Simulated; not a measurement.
# Cs5SeCoO2, r2SCAN0: a self-consistent calculation at fixed positions

Program: an electronic-structure code (development build), plane waves with its own PAW datasets. The cell is a known structure type with other elements put in, at an estimated volume. It was generated, and needn't be a real material.

## Input

Lengths are in Å, energies in eV and positions fractional. Keys for the starting density, mixing and convergence are left out.

```yaml
crystal:
  lattice:
    - [5.594337, 0.0, 0.0]
    - [0.0, 5.594337, 0.0]
    - [0.0, 0.0, 9.80168]
  atoms:
    - { symbol: Cs, position: [0.0, 0.0, 0.5] }
    - { symbol: Se, position: [0.5, 0.5, 0.5] }
    - { symbol: Cs, position: [0.0, 0.5, 0.2558] }
    - { symbol: Cs, position: [0.5, 0.0, 0.2558] }
    - { symbol: Cs, position: [0.0, 0.5, 0.7442] }
    - { symbol: Cs, position: [0.5, 0.0, 0.7442] }
    - { symbol: Co, position: [0.0, 0.0, 0.0] }
    - { symbol: O, position: [0.0, 0.0, 0.2187] }
    - { symbol: O, position: [0.0, 0.0, 0.7813] }
kpoints:
  mp_grid: { grid: [2, 2, 1], shift: [0, 0, 0] }
magnetization:
  spin_polarized: false
scf:
  occupations: { method: fermi_dirac }
hamiltonian:
  pseudopotentials: { kind: paw }
  xc: r2scan0
basis:
  ecutwfc: 500
```

## Result

The hybrid ran on the mesh above. Its free energy and density were then corrected to a 3×3×2 mesh, by adding the change that an r2SCAN run showed between the two meshes.

- Free energy: -40173.4731 eV per cell, -4463.7192 eV per atom (its zero depends on the PAW datasets)
- Valence electrons: 90
- k-points at the start of the run: 3
- Spin: not polarised

Electrons near each atom are the smooth valence density's integral over a sphere (radii in Å: Cs 1.40, Se 1.40, Co 1.39, O 0.95). The spheres may overlap, only waves up to 11 Å⁻¹ are summed, and the values aren't ionic charges.

| Atom | Electrons |
|---|---|
| Cs 1 | 6.74 |
| Se 2 | 15.00 |
| Cs 3 | 6.73 |
| Cs 4 | 6.73 |
| Cs 5 | 6.73 |
| Cs 6 | 6.73 |
| Co 7 | 16.13 |
| O 8 | 5.60 |
| O 9 | 5.60 |

Long-wave Fourier components of the smooth valence density, as its integral over the cell times exp(-iG·r), in electrons:

| h k l | d, Å | Re | Im |
|---|---|---|---|
| 0 0 1 | 9.802 | -5.96 | 0.00 |
| 0 1 0 | 5.594 | 19.0 | 0.00 |
| 1 0 0 | 5.594 | 19.0 | 0.00 |
| 0 0 2 | 4.901 | 1.26 | 0.00 |
| 0 1 1 | 4.859 | 25.6 | 0.00 |
| 0 1 -1 | 4.859 | 25.6 | 0.00 |
| 1 0 1 | 4.859 | 25.6 | 0.00 |
| 1 0 -1 | 4.859 | 25.6 | 0.00 |
| 1 1 0 | 3.956 | 23.7 | 0.00 |
| 1 -1 0 | 3.956 | 23.7 | 0.00 |
| 0 1 2 | 3.686 | -4.02 | 0.00 |
| 0 1 -2 | 3.686 | -4.02 | 0.00 |
| 1 0 2 | 3.686 | -4.02 | 0.00 |
| 1 0 -2 | 3.686 | -4.02 | 0.00 |

This state isn't known to be the ground state.
